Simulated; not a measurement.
# TiO2H, PBE0: a self-consistent calculation at fixed positions

Program: an electronic-structure code (development build), plane waves with its own PAW datasets. The cell is a known structure type with other elements put in, at an estimated volume. It was generated, and needn't be a real material.

## Input

Lengths are in Å, energies in eV and positions fractional. Keys for the starting density, mixing and convergence are left out.

```yaml
crystal:
  lattice:
    - [2.939029, 0.0, 0.0]
    - [-1.469514, 2.545277, 0.0]
    - [-1.469514, 0.848426, 4.583948]
  atoms:
    - { symbol: Ti, position: [0.0, 0.0, 0.0], spin: 1.0 }
    - { symbol: O, position: [0.4051, 0.5949, 0.2153] }
    - { symbol: O, position: [0.5949, 0.4051, 0.7847] }
    - { symbol: H, position: [0.5, 0.5, 0.5] }
kpoints:
  mp_grid: { grid: [7, 7, 4], shift: [0, 0, 0] }
magnetization:
  spin_polarized: true
scf:
  occupations: { method: fermi_dirac }
hamiltonian:
  pseudopotentials: { kind: paw }
  xc: pbe0
basis:
  ecutwfc: 420
```

## Result

- Free energy: -3653.2187 eV per cell, -913.3047 eV per atom (its zero depends on the PAW datasets)
- Energy extrapolated to zero smearing: -3653.2187 eV per cell
- Valence electrons: 25
- k-points at the start of the run: 60
- Spin: collinear
- Total spin moment of the cell: about 1.0 μB

Electrons near each atom are the smooth valence density's integral over a sphere (radii in Å: Ti 1.40, O 0.95, H 0.66). The spheres may overlap, only waves up to 11 Å⁻¹ are summed, and the values aren't ionic charges. The spin moments are the program's own, from other spheres that don't overlap.

| Atom | Electrons | Spin moment, μB |
|---|---|---|
| Ti 1 | 12.17 | 0.67 |
| O 2 | 5.91 | 0.00 |
| O 3 | 5.91 | 0.00 |
| H 4 | 0.64 | 0.02 |

Long-wave Fourier components of the smooth valence density, as its integral over the cell times exp(-iG·r), in electrons:

| h k l | d, Å | Re | Im |
|---|---|---|---|
| 0 0 1 | 4.584 | 10.9 | 0.00 |
| 0 1 0 | 2.503 | -0.67 | 0.00 |
| 1 -1 -1 | 2.503 | -0.67 | 0.00 |
| 1 0 0 | 2.503 | -0.67 | 0.00 |
| 0 1 1 | 2.387 | 9.16 | 0.00 |
| 1 -1 0 | 2.387 | 9.16 | 0.00 |
| 1 0 -1 | 2.387 | 9.16 | 0.00 |
| 0 0 2 | 2.292 | -0.64 | 0.00 |
| 0 1 -1 | 2.046 | 0.64 | 0.00 |
| 1 0 1 | 2.046 | 0.64 | 0.00 |
| 1 -1 -2 | 2.046 | 0.64 | 0.00 |
| 0 1 2 | 1.868 | 9.64 | 0.00 |
| 1 0 -2 | 1.868 | 9.64 | 0.00 |
| 1 -1 1 | 1.868 | 9.64 | 0.00 |

This state isn't known to be the ground state. A hybrid can settle in a wrong state on a partly filled d or f shell, so these values are doubtful.
